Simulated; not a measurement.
# AlMn2Na3O6, revPBE: a self-consistent calculation at fixed positions

Program: an electronic-structure code (development build), plane waves with its own PAW datasets. The cell is a known structure type with other elements put in, then strained and with its atoms displaced. It was generated, and needn't be a real material.

## Input

Lengths are in Å, energies in eV and positions fractional. Keys for the starting density, mixing and convergence are left out.

```yaml
crystal:
  lattice:
    - [2.634252, 4.402358, -0.15105]
    - [2.714121, -4.44859, 0.034013]
    - [1.925146, 0.089729, -5.241198]
  atoms:
    - { symbol: Al, position: [0.005936, 0.005558, 0.992764] }
    - { symbol: Mn, position: [0.641973, 0.269113, 0.002824] }
    - { symbol: Mn, position: [0.292408, 0.629404, 0.016047] }
    - { symbol: Na, position: [0.46127, 0.494089, 0.512002] }
    - { symbol: Na, position: [0.854357, 0.240125, 0.497935] }
    - { symbol: Na, position: [0.204256, 0.87075, 0.465774] }
    - { symbol: O, position: [0.657052, 0.955988, 0.209745] }
    - { symbol: O, position: [0.067371, 0.370876, 0.769217] }
    - { symbol: O, position: [0.384517, 0.129151, 0.783098] }
    - { symbol: O, position: [0.946114, 0.650749, 0.247162] }
    - { symbol: O, position: [0.742979, 0.793117, 0.811827] }
    - { symbol: O, position: [0.21066, 0.234751, 0.214194] }
kpoints:
  mp_grid: { grid: [4, 4, 4], shift: [0.5, 0.0, 0.0] }
magnetization:
  spin_polarized: false
scf:
  occupations: { method: fermi_dirac }
  lower_state_search: "off"
hamiltonian:
  pseudopotentials: { kind: paw }
  xc: revpbe
basis:
  ecutwfc: 420
```

## Result

- Free energy: -16222.9994 eV per cell, -1351.9166 eV per atom (its zero depends on the PAW datasets)
- Energy extrapolated to zero smearing: -16222.7834 eV per cell
- Valence electrons: 96
- k-points at the start of the run: 32
- Spin: not polarised

Electrons near each atom are the smooth valence density's integral over a sphere (radii in Å: Al 1.40, Mn 1.40, Na 1.40, O 0.95). The spheres may overlap, only waves up to 11 Å⁻¹ are summed, and the values aren't ionic charges.

| Atom | Electrons |
|---|---|
| Al 1 | 4.14 |
| Mn 2 | 14.77 |
| Mn 3 | 14.60 |
| Na 4 | 8.95 |
| Na 5 | 8.85 |
| Na 6 | 8.73 |
| O 7 | 5.75 |
| O 8 | 5.72 |
| O 9 | 5.76 |
| O 10 | 5.69 |
| O 11 | 5.65 |
| O 12 | 5.70 |

Long-wave Fourier components of the smooth valence density, as its integral over the cell times exp(-iG·r), in electrons:

| h k l | d, Å | Re | Im |
|---|---|---|---|
| 0 0 1 | 5.194 | 10.5 | -2.89 |
| 1 -1 0 | 4.422 | -10.4 | 3.79 |
| 0 1 0 | 4.397 | -6.56 | -7.78 |
| 1 0 0 | 4.281 | -6.14 | -4.69 |
| 1 0 1 | 4.032 | -10.2 | -1.64 |
| 0 1 1 | 4.006 | 0.74 | -2.67 |
| 1 -1 1 | 3.439 | -9.87 | 5.44 |
| 1 -1 -1 | 3.300 | -7.30 | 0.01 |
| 0 1 -1 | 2.946 | -8.56 | 0.97 |
| 1 0 -1 | 2.866 | -7.99 | 4.27 |
| 1 1 1 | 2.655 | -0.98 | 11.6 |
| 1 0 2 | 2.648 | -13.0 | -0.51 |
| 0 1 2 | 2.608 | -13.8 | 0.52 |
| 0 0 2 | 2.597 | 15.0 | 1.22 |

This state isn't known to be the ground state.
